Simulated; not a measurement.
# W3Al6, a composed functional: a self-consistent calculation at fixed positions

Program: an electronic-structure code (development build), plane waves with its own PAW datasets. The cell is strained, with displaced atoms. It was generated, and needn't be a real material.

## Input

Lengths are in Å, energies in eV and positions fractional. Keys for the starting density, mixing and convergence are left out.

```yaml
crystal:
  lattice:
    - [4.767346, 0.02134, -0.016263]
    - [-2.365192, 4.136992, 0.067635]
    - [-0.022654, 0.095708, 6.605123]
  atoms:
    - { symbol: W, position: [0.495089, 0.487103, 0.161441] }
    - { symbol: W, position: [0.992406, 0.488687, 0.837555] }
    - { symbol: W, position: [0.49488, 0.995279, 0.501248] }
    - { symbol: Al, position: [0.851947, 0.168786, 0.166197] }
    - { symbol: Al, position: [0.688932, 0.84171, 0.83432] }
    - { symbol: Al, position: [0.839386, 0.690444, 0.507303] }
    - { symbol: Al, position: [0.168206, 0.848228, 0.157753] }
    - { symbol: Al, position: [0.316294, 0.159509, 0.833725] }
    - { symbol: Al, position: [0.154182, 0.316214, 0.502337] }
kpoints:
  mp_grid: { grid: [4, 4, 3], shift: [0.5, 0.5, 0.5] }
magnetization:
  spin_polarized: false
scf:
  occupations: { method: fermi_dirac }
  lower_state_search: "off"
hamiltonian:
  pseudopotentials: { kind: paw }
  xc:
    exchange: { pbe: { weight: 1.0, kappa: 1.025, mu: 0.117 } }
    correlation: pbe
basis:
  ecutwfc: 420
```

## Result

- Free energy: -33832.2537 eV per cell, -3759.1393 eV per atom (its zero depends on the PAW datasets)
- Energy extrapolated to zero smearing: -33832.1474 eV per cell
- Valence electrons: 60
- k-points at the start of the run: 24
- Spin: not polarised

Electrons near each atom are the smooth valence density's integral over a sphere (radii in Å: W 1.40, Al 1.40). The spheres may overlap, only waves up to 11 Å⁻¹ are summed, and the values aren't ionic charges.

| Atom | Electrons |
|---|---|
| W 1 | 12.55 |
| W 2 | 12.60 |
| W 3 | 12.54 |
| Al 4 | 2.67 |
| Al 5 | 2.68 |
| Al 6 | 2.60 |
| Al 7 | 2.62 |
| Al 8 | 2.69 |
| Al 9 | 2.63 |

Long-wave Fourier components of the smooth valence density, as its integral over the cell times exp(-iG·r), in electrons:

| h k l | d, Å | Re | Im |
|---|---|---|---|
| 0 0 1 | 6.603 | 0.76 | 0.34 |
| 1 0 0 | 4.149 | -8.00 | -0.20 |
| 0 1 0 | 4.146 | -7.97 | -1.30 |
| 1 -1 0 | 4.117 | -7.96 | -0.22 |
| 0 1 1 | 3.558 | -16.3 | -0.95 |
| 1 0 1 | 3.526 | 7.11 | 13.5 |
| 1 -1 -1 | 3.526 | 8.26 | 13.0 |
| 1 0 -1 | 3.500 | 8.38 | -12.9 |
| 0 1 -1 | 3.467 | -15.6 | -1.00 |
| 1 -1 1 | 3.462 | 7.22 | -13.2 |
| 0 0 2 | 3.301 | 0.96 | -0.31 |
| 0 1 2 | 2.620 | 11.1 | 0.57 |
| 1 -1 -2 | 2.602 | -5.35 | 10.4 |
| 1 0 2 | 2.594 | -6.35 | 10.3 |

This state isn't known to be the ground state.
